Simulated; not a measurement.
# Sn11Pd4, PBE: a self-consistent calculation at fixed positions

Program: an electronic-structure code (development build), plane waves with its own PAW datasets. The cell is a crystal's, with a point defect. It was generated, and needn't be a real material.

## Input

Lengths are in Å, energies in eV and positions fractional. Keys for the starting density, mixing and convergence are left out.

```yaml
crystal:
  lattice:
    - [0.004392, 6.335349, -0.05162]
    - [8.557095, -3.161844, 0.081017]
    - [-0.041778, 0.051859, -6.503582]
  atoms:
    - { symbol: Sn, position: [0.452306, 0.313641, 0.849149] }
    - { symbol: Sn, position: [0.987886, 0.642543, 0.325396] }
    - { symbol: Sn, position: [0.874582, 0.351796, 0.160512] }
    - { symbol: Sn, position: [0.545577, 0.683711, 0.202804] }
    - { symbol: Sn, position: [0.971636, 0.333172, 0.667681] }
    - { symbol: Sn, position: [0.134826, 0.667469, 0.822227] }
    - { symbol: Sn, position: [0.354528, 0.34532, 0.322599] }
    - { symbol: Pd, position: [0.098255, 0.195012, 0.992945] }
    - { symbol: Pd, position: [0.433836, 0.84139, 0.535143] }
    - { symbol: Pd, position: [0.875879, 0.819676, 0.007807] }
    - { symbol: Pd, position: [0.607803, 0.154683, 0.498003] }
    - { symbol: Sn, position: [0.13767, 0.972637, 0.659466] }
    - { symbol: Sn, position: [0.341212, 0.987004, 0.148316] }
    - { symbol: Sn, position: [0.823547, 0.961884, 0.338348] }
    - { symbol: Sn, position: [0.626034, 0.009221, 0.829917] }
kpoints:
  mp_grid: { grid: [3, 2, 3], shift: [0.0, 0.5, 0.5] }
magnetization:
  spin_polarized: false
scf:
  occupations: { method: fermi_dirac }
  lower_state_search: "off"
hamiltonian:
  pseudopotentials: { kind: paw }
  xc: pbe
basis:
  ecutwfc: 420
```

## Result

- Free energy: -94157.6367 eV per cell, -6277.1758 eV per atom (its zero depends on the PAW datasets)
- Energy extrapolated to zero smearing: -94157.5307 eV per cell
- Valence electrons: 226
- k-points at the start of the run: 9
- Spin: not polarised

Electrons near each atom are the smooth valence density's integral over a sphere (radii in Å: Sn 1.40, Pd 1.40). The spheres may overlap, only waves up to 11 Å⁻¹ are summed, and the values aren't ionic charges.

| Atom | Electrons |
|---|---|
| Sn 1 | 12.35 |
| Sn 2 | 12.22 |
| Sn 3 | 12.30 |
| Sn 4 | 12.43 |
| Sn 5 | 12.26 |
| Sn 6 | 12.21 |
| Sn 7 | 12.17 |
| Pd 8 | 17.60 |
| Pd 9 | 17.53 |
| Pd 10 | 17.52 |
| Pd 11 | 17.47 |
| Sn 12 | 12.28 |
| Sn 13 | 12.25 |
| Sn 14 | 12.42 |
| Sn 15 | 12.44 |

Long-wave Fourier components of the smooth valence density, as its integral over the cell times exp(-iG·r), in electrons:

| h k l | d, Å | Re | Im |
|---|---|---|---|
| 0 1 0 | 8.559 | 36.6 | -5.74 |
| 0 0 1 | 6.503 | 6.04 | -8.15 |
| 1 0 0 | 5.944 | 5.25 | -1.36 |
| 1 -1 0 | 5.938 | -13.4 | 2.99 |
| 0 1 -1 | 5.210 | -16.0 | -12.4 |
| 0 1 1 | 5.146 | 4.15 | 9.77 |
| 1 -1 1 | 4.428 | 36.0 | -20.6 |
| 1 0 1 | 4.411 | 38.3 | 2.02 |
| 1 0 -1 | 4.364 | 10.8 | -5.87 |
| 1 -1 -1 | 4.343 | 33.2 | 13.5 |
| 0 2 0 | 4.279 | -25.7 | 19.6 |
| 1 1 0 | 4.243 | -17.8 | 9.14 |
| 1 -2 0 | 4.236 | -4.24 | 5.03 |
| 0 2 -1 | 3.596 | -8.81 | -1.28 |

This state isn't known to be the ground state.
